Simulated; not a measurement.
# LaO3Mn, PBE: a self-consistent calculation at fixed positions

Program: an electronic-structure code (development build), plane waves with its own PAW datasets. The cell matches entry 1542145 of the Crystallography Open Database, at 1.019 times its volume per atom.

## Input

Lengths are in Å, energies in eV and positions fractional. Keys for the starting density, mixing and convergence are left out.

```yaml
crystal:
  lattice:
    - [3.904617, 0.0, 0.0]
    - [0.0, 3.904617, 0.0]
    - [0.0, 0.0, 3.904617]
  atoms:
    - { symbol: La, position: [0.0, 0.0, 0.0] }
    - { symbol: O, position: [0.5, 0.5, 0.0] }
    - { symbol: O, position: [0.0, 0.5, 0.5] }
    - { symbol: O, position: [0.5, 0.0, 0.5] }
    - { symbol: Mn, position: [0.5, 0.5, 0.5] }
kpoints:
  mp_grid: { grid: [5, 5, 5], shift: [0.0, 0.0, 0.0] }
magnetization:
  spin_polarized: false
scf:
  occupations: { method: fermi_dirac }
  lower_state_search: "off"
hamiltonian:
  pseudopotentials: { kind: paw }
  xc: pbe
basis:
  ecutwfc: 420
```

## Result

- Free energy: -11855.6797 eV per cell, -2371.1359 eV per atom (its zero depends on the PAW datasets)
- Energy extrapolated to zero smearing: -11855.5641 eV per cell
- Valence electrons: 44
- k-points at the start of the run: 10
- Spin: not polarised

Electrons near each atom are the smooth valence density's integral over a sphere (radii in Å: La 1.40, O 0.95, Mn 1.40). The spheres may overlap, only waves up to 11 Å⁻¹ are summed, and the values aren't ionic charges.

| Atom | Electrons |
|---|---|
| La 1 | 8.09 |
| O 2 | 5.69 |
| O 3 | 5.69 |
| O 4 | 5.69 |
| Mn 5 | 15.56 |

Long-wave Fourier components of the smooth valence density, as its integral over the cell times exp(-iG·r), in electrons:

| h k l | d, Å | Re | Im |
|---|---|---|---|
| 0 0 1 | 3.905 | -11.1 | 0.00 |
| 0 1 0 | 3.905 | -11.1 | 0.00 |
| 1 0 0 | 3.905 | -11.1 | 0.00 |
| 0 1 1 | 2.761 | 8.97 | 0.00 |
| 0 1 -1 | 2.761 | 8.97 | 0.00 |
| 1 0 1 | 2.761 | 8.97 | 0.00 |
| 1 0 -1 | 2.761 | 8.97 | 0.00 |
| 1 1 0 | 2.761 | 8.97 | 0.00 |
| 1 -1 0 | 2.761 | 8.97 | 0.00 |
| 1 1 1 | 2.254 | 4.30 | 0.00 |
| 1 1 -1 | 2.254 | 4.30 | 0.00 |
| 1 -1 1 | 2.254 | 4.30 | 0.00 |
| 1 -1 -1 | 2.254 | 4.30 | 0.00 |
| 0 0 2 | 1.952 | 17.2 | 0.00 |

This state isn't known to be the ground state.
